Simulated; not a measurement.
# Cl6SnCs2, PBE0: a self-consistent calculation at fixed positions

Program: an electronic-structure code (development build), plane waves with its own PAW datasets. The cell is a known structure type with other elements put in, at an estimated volume. It was generated, and needn't be a real material.

## Input

Lengths are in Å, energies in eV and positions fractional. Keys for the starting density, mixing and convergence are left out.

```yaml
crystal:
  lattice:
    - [0.0, 5.109808, 5.109808]
    - [5.109808, 0.0, 5.109808]
    - [5.109808, 5.109808, 0.0]
  atoms:
    - { symbol: Cl, position: [0.74535, 0.25465, 0.25465] }
    - { symbol: Cl, position: [0.25465, 0.74535, 0.25465] }
    - { symbol: Cl, position: [0.25465, 0.74535, 0.74535] }
    - { symbol: Cl, position: [0.74535, 0.25465, 0.74535] }
    - { symbol: Cl, position: [0.25465, 0.25465, 0.74535] }
    - { symbol: Cl, position: [0.74535, 0.74535, 0.25465] }
    - { symbol: Sn, position: [0.5, 0.5, 0.5] }
    - { symbol: Cs, position: [0.25, 0.25, 0.25] }
    - { symbol: Cs, position: [0.75, 0.75, 0.75] }
kpoints:
  mp_grid: { grid: [2, 2, 2], shift: [0, 0, 0] }
magnetization:
  spin_polarized: false
scf:
  occupations: { method: fermi_dirac }
hamiltonian:
  pseudopotentials: { kind: paw }
  xc: pbe0
basis:
  ecutwfc: 420
```

## Result

The hybrid ran on the mesh above. Its free energy and density were then corrected to a 3×3×3 mesh, by adding the change that a PBE run showed between the two meshes.

- Free energy: -23873.1592 eV per cell, -2652.5732 eV per atom (its zero depends on the PAW datasets)
- Valence electrons: 74
- k-points at the start of the run: 3
- Spin: not polarised

Electrons near each atom are the smooth valence density's integral over a sphere (radii in Å: Cl 1.28, Sn 1.40, Cs 1.40). The spheres may overlap, only waves up to 11 Å⁻¹ are summed, and the values aren't ionic charges.

| Atom | Electrons |
|---|---|
| Cl 1 | 6.22 |
| Cl 2 | 6.22 |
| Cl 3 | 6.22 |
| Cl 4 | 6.22 |
| Cl 5 | 6.22 |
| Cl 6 | 6.22 |
| Sn 7 | 12.08 |
| Cs 8 | 6.69 |
| Cs 9 | 6.69 |

Long-wave Fourier components of the smooth valence density, as its integral over the cell times exp(-iG·r), in electrons:

| h k l | d, Å | Re | Im |
|---|---|---|---|
| 0 0 1 | 5.900 | -12.7 | 0.00 |
| 0 1 0 | 5.900 | -12.7 | 0.00 |
| 1 0 0 | 5.900 | -12.7 | 0.00 |
| 1 1 1 | 5.900 | -12.7 | 0.00 |
| 0 1 1 | 5.110 | 10.3 | 0.00 |
| 1 0 1 | 5.110 | 10.3 | 0.00 |
| 1 1 0 | 5.110 | 10.3 | 0.00 |
| 0 1 -1 | 3.613 | 8.52 | 0.00 |
| 1 0 -1 | 3.613 | 8.52 | 0.00 |
| 1 1 2 | 3.613 | 8.52 | 0.00 |
| 1 2 1 | 3.613 | 8.52 | 0.00 |
| 1 -1 0 | 3.613 | 8.52 | 0.00 |
| 2 1 1 | 3.613 | 8.52 | 0.00 |
| 0 1 2 | 3.081 | -7.96 | 0.00 |

This state isn't known to be the ground state.
